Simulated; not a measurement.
# Si2SrPd2, r2SCAN: a self-consistent calculation at fixed positions

Program: an electronic-structure code (development build), plane waves with its own PAW datasets. The cell is strained, with displaced atoms. It was generated, and needn't be a real material.

## Input

Lengths are in Å, energies in eV and positions fractional. Keys for the starting density, mixing and convergence are left out.

```yaml
crystal:
  lattice:
    - [-0.011523, 4.316146, -0.032125]
    - [4.341006, -0.011523, 0.061406]
    - [2.094389, 2.189118, -4.924213]
  atoms:
    - { symbol: Si, position: [0.377623, 0.354029, 0.255964] }
    - { symbol: Si, position: [0.615263, 0.620555, 0.754263] }
    - { symbol: Sr, position: [0.994036, 0.003188, 0.996149] }
    - { symbol: Pd, position: [0.755883, 0.243421, 0.505319] }
    - { symbol: Pd, position: [0.241445, 0.76023, 0.496828] }
kpoints:
  mp_grid: { grid: [5, 5, 4], shift: [0.0, 0.5, 0.0] }
magnetization:
  spin_polarized: false
scf:
  occupations: { method: gaussian, width: 0.2574 }
  lower_state_search: "off"
hamiltonian:
  pseudopotentials: { kind: paw }
  xc: r2scan
basis:
  ecutwfc: 500
```

## Result

- Free energy: -18808.5485 eV per cell, -3761.7097 eV per atom (its zero depends on the PAW datasets)
- Energy extrapolated to zero smearing: -18808.5101 eV per cell
- Valence electrons: 54
- k-points at the start of the run: 51
- Spin: not polarised

Electrons near each atom are the smooth valence density's integral over a sphere (radii in Å: Si 1.40, Sr 1.40, Pd 1.40). The spheres may overlap, only waves up to 11 Å⁻¹ are summed, and the values aren't ionic charges.

| Atom | Electrons |
|---|---|
| Si 1 | 3.53 |
| Si 2 | 3.49 |
| Sr 3 | 8.10 |
| Pd 4 | 17.49 |
| Pd 5 | 17.50 |

Long-wave Fourier components of the smooth valence density, as its integral over the cell times exp(-iG·r), in electrons:

| h k l | d, Å | Re | Im |
|---|---|---|---|
| 0 0 1 | 4.937 | -23.2 | 0.38 |
| 0 1 0 | 4.015 | 5.03 | -0.35 |
| 1 0 1 | 3.976 | 1.48 | 0.40 |
| 1 0 0 | 3.933 | 4.52 | 0.18 |
| 0 1 1 | 3.932 | 2.52 | -0.10 |
| 1 -1 0 | 3.068 | -16.7 | -0.34 |
| 1 1 1 | 3.053 | -16.8 | 0.60 |
| 0 1 -1 | 2.659 | 3.27 | -0.05 |
| 1 -1 1 | 2.642 | 24.4 | 0.61 |
| 1 0 2 | 2.636 | 6.89 | 0.28 |
| 1 1 0 | 2.607 | 24.4 | -0.01 |
| 1 0 -1 | 2.599 | 4.25 | 0.09 |
| 0 1 2 | 2.587 | 4.56 | 0.12 |
| 1 1 2 | 2.585 | 24.1 | -0.10 |

This state isn't known to be the ground state.
